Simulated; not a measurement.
# WC, PBEsol: a self-consistent calculation at fixed positions

Program: an electronic-structure code (development build), plane waves with its own PAW datasets. The cell matches entry 2102280 of the Crystallography Open Database, at 1.050 times its volume per atom.

## Input

Lengths are in Å, energies in eV and positions fractional. Keys for the starting density, mixing and convergence are left out.

```yaml
crystal:
  lattice:
    - [2.94878194, 0.0, 0.0]
    - [-1.47439097, 2.55372423, 0.0]
    - [0.0, 0.0, 2.87449585]
  atoms:
    - { symbol: W, position: [0.0, 0.0, 0.0] }
    - { symbol: C, position: [0.66667, 0.33333, 0.5] }
kpoints:
  mp_grid: { grid: [7, 7, 6], shift: [0.0, 0.0, 0.0] }
magnetization:
  spin_polarized: false
scf:
  occupations: { method: fermi_dirac }
  lower_state_search: "off"
hamiltonian:
  pseudopotentials: { kind: paw }
  xc: pbesol
basis:
  ecutwfc: 420
```

## Result

- Free energy: -10503.6639 eV per cell, -5251.8319 eV per atom (its zero depends on the PAW datasets)
- Energy extrapolated to zero smearing: -10503.6573 eV per cell
- Valence electrons: 18
- k-points at the start of the run: 32
- Spin: not polarised

Electrons near each atom are the smooth valence density's integral over a sphere (radii in Å: W 1.40, C 1.06). The spheres may overlap, only waves up to 11 Å⁻¹ are summed, and the values aren't ionic charges.

| Atom | Electrons |
|---|---|
| W 1 | 12.83 |
| C 2 | 3.98 |

Long-wave Fourier components of the smooth valence density, as its integral over the cell times exp(-iG·r), in electrons:

| h k l | d, Å | Re | Im |
|---|---|---|---|
| 0 0 1 | 2.874 | 4.70 | 0.00 |
| 0 1 0 | 2.554 | 4.95 | -1.63 |
| 1 0 0 | 2.554 | 4.95 | 1.63 |
| 1 -1 0 | 2.554 | 4.95 | -1.63 |
| 1 0 1 | 1.909 | 4.02 | -0.93 |
| 1 0 -1 | 1.909 | 4.02 | -0.93 |
| 0 1 1 | 1.909 | 4.02 | 0.93 |
| 0 1 -1 | 1.909 | 4.02 | 0.93 |
| 1 -1 1 | 1.909 | 4.02 | 0.93 |
| 1 -1 -1 | 1.909 | 4.02 | 0.93 |
| 1 1 0 | 1.474 | 2.16 | 0.00 |
| 1 -2 0 | 1.474 | 2.16 | 0.00 |
| 2 -1 0 | 1.474 | 2.16 | 0.00 |
| 0 0 2 | 1.437 | 1.95 | 0.00 |

This state isn't known to be the ground state.
